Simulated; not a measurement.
# Cd2Ba4, r2SCAN: a self-consistent calculation at fixed positions

Program: an electronic-structure code (development build), plane waves with its own PAW datasets. The cell is strained, with displaced atoms. It was generated, and needn't be a real material.

## Input

Lengths are in Å, energies in eV and positions fractional. Keys for the starting density, mixing and convergence are left out.

```yaml
crystal:
  lattice:
    - [-0.12359, 8.574424, 0.212485]
    - [4.337939, -0.061795, -0.099527]
    - [2.315134, 1.923701, -7.441565]
  atoms:
    - { symbol: Cd, position: [0.048049, 0.966784, 0.95448] }
    - { symbol: Cd, position: [0.534105, 0.0038, 0.986403] }
    - { symbol: Ba, position: [0.183209, 0.388709, 0.287927] }
    - { symbol: Ba, position: [0.679774, 0.366499, 0.200873] }
    - { symbol: Ba, position: [0.265816, 0.59594, 0.730216] }
    - { symbol: Ba, position: [0.827481, 0.695914, 0.708259] }
kpoints:
  mp_grid: { grid: [2, 5, 3], shift: [0.5, 0.5, 0.5] }
magnetization:
  spin_polarized: false
scf:
  occupations: { method: fermi_dirac }
  lower_state_search: "off"
hamiltonian:
  pseudopotentials: { kind: paw }
  xc: r2scan
basis:
  ecutwfc: 500
```

## Result

- Free energy: -40394.6849 eV per cell, -6732.4475 eV per atom (its zero depends on the PAW datasets)
- Energy extrapolated to zero smearing: -40394.5937 eV per cell
- Valence electrons: 80
- k-points at the start of the run: 15
- Spin: not polarised

Electrons near each atom are the smooth valence density's integral over a sphere (radii in Å: Cd 1.40, Ba 1.40). The spheres may overlap, only waves up to 11 Å⁻¹ are summed, and the values aren't ionic charges.

| Atom | Electrons |
|---|---|
| Cd 1 | 18.79 |
| Cd 2 | 18.76 |
| Ba 3 | 7.33 |
| Ba 4 | 7.38 |
| Ba 5 | 7.39 |
| Ba 6 | 7.36 |

Long-wave Fourier components of the smooth valence density, as its integral over the cell times exp(-iG·r), in electrons:

| h k l | d, Å | Re | Im |
|---|---|---|---|
| 1 0 0 | 8.339 | 2.54 | -2.62 |
| 0 0 1 | 7.432 | 34.0 | 7.16 |
| 1 0 1 | 6.327 | -1.53 | 7.70 |
| 1 0 -1 | 5.001 | -4.93 | -4.37 |
| 0 1 1 | 4.212 | 16.2 | 7.84 |
| 2 0 0 | 4.170 | 12.7 | -18.5 |
| 0 1 0 | 4.110 | 18.0 | 3.61 |
| 2 0 1 | 4.062 | 18.5 | -13.3 |
| 1 -1 0 | 3.844 | -1.31 | -3.75 |
| 1 1 1 | 3.803 | -0.43 | 2.15 |
| 1 0 2 | 3.732 | 3.20 | 7.09 |
| 1 -1 -1 | 3.718 | -4.93 | -10.1 |
| 0 0 2 | 3.716 | 11.3 | 6.77 |
| 1 1 0 | 3.547 | -0.83 | 6.64 |

This state isn't known to be the ground state.
